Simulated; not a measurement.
# BaYb2NiO5, PBE: a self-consistent calculation at fixed positions

Program: an electronic-structure code (development build), plane waves with its own PAW datasets. The cell matches entry 1006060 of the Crystallography Open Database, at 1.001 times its volume per atom.

## Input

Lengths are in Å, energies in eV and positions fractional. Keys for the starting density, mixing and convergence are left out.

```yaml
crystal:
  lattice:
    - [0.0, 5.709344, 0.0]
    - [3.746568, 0.0, 0.0]
    - [1.873284, 2.854672, -5.522577]
  atoms:
    - { symbol: Ba, position: [0.5, 0.5, 0.0] }
    - { symbol: Yb, position: [0.20323, 0.70323, 0.59354] }
    - { symbol: Yb, position: [0.79677, 0.29677, 0.40646] }
    - { symbol: Ni, position: [0.0, 0.0, 0.0] }
    - { symbol: O, position: [0.3897, 0.1504, 0.6992] }
    - { symbol: O, position: [0.9111, 0.1504, 0.6992] }
    - { symbol: O, position: [0.6103, 0.8496, 0.3008] }
    - { symbol: O, position: [0.0889, 0.8496, 0.3008] }
    - { symbol: O, position: [0.0, 0.5, 0.0] }
kpoints:
  mp_grid: { grid: [4, 5, 3], shift: [0.0, 0.0, 0.0] }
magnetization:
  spin_polarized: false
scf:
  occupations: { method: fermi_dirac }
  lower_state_search: "off"
hamiltonian:
  pseudopotentials: { kind: paw }
  xc: pbe
basis:
  ecutwfc: 420
```

## Result

- Free energy: -42225.3977 eV per cell, -4691.7109 eV per atom (its zero depends on the PAW datasets)
- Energy extrapolated to zero smearing: -42225.1518 eV per cell
- Valence electrons: 106
- k-points at the start of the run: 31
- Spin: not polarised

Electrons near each atom are the smooth valence density's integral over a sphere (radii in Å: Ba 1.40, Yb 1.40, Ni 1.38, O 0.95). The spheres may overlap, only waves up to 11 Å⁻¹ are summed, and the values aren't ionic charges.

| Atom | Electrons |
|---|---|
| Ba 1 | 7.38 |
| Yb 2 | 22.27 |
| Yb 3 | 22.27 |
| Ni 4 | 18.14 |
| O 5 | 5.66 |
| O 6 | 5.66 |
| O 7 | 5.66 |
| O 8 | 5.66 |
| O 9 | 5.79 |

Long-wave Fourier components of the smooth valence density, as its integral over the cell times exp(-iG·r), in electrons:

| h k l | d, Å | Re | Im |
|---|---|---|---|
| 0 0 1 | 5.523 | -13.0 | 0.00 |
| 1 0 0 | 5.072 | 27.7 | 0.00 |
| 1 0 1 | 5.072 | 27.7 | 0.00 |
| 0 1 0 | 3.548 | 6.30 | 0.00 |
| 0 1 1 | 3.548 | 6.30 | 0.00 |
| 1 1 1 | 3.132 | -19.7 | 0.00 |
| 1 -1 0 | 3.132 | -19.7 | 0.00 |
| 1 0 2 | 3.094 | -12.4 | 0.00 |
| 1 0 -1 | 3.094 | -12.4 | 0.00 |
| 2 0 1 | 2.855 | 35.0 | 0.00 |
| 0 0 2 | 2.761 | 18.4 | 0.00 |
| 1 1 0 | 2.725 | 36.8 | 0.00 |
| 1 -1 1 | 2.725 | 36.8 | 0.00 |
| 1 -1 -1 | 2.725 | 36.8 | 0.00 |

This state isn't known to be the ground state.
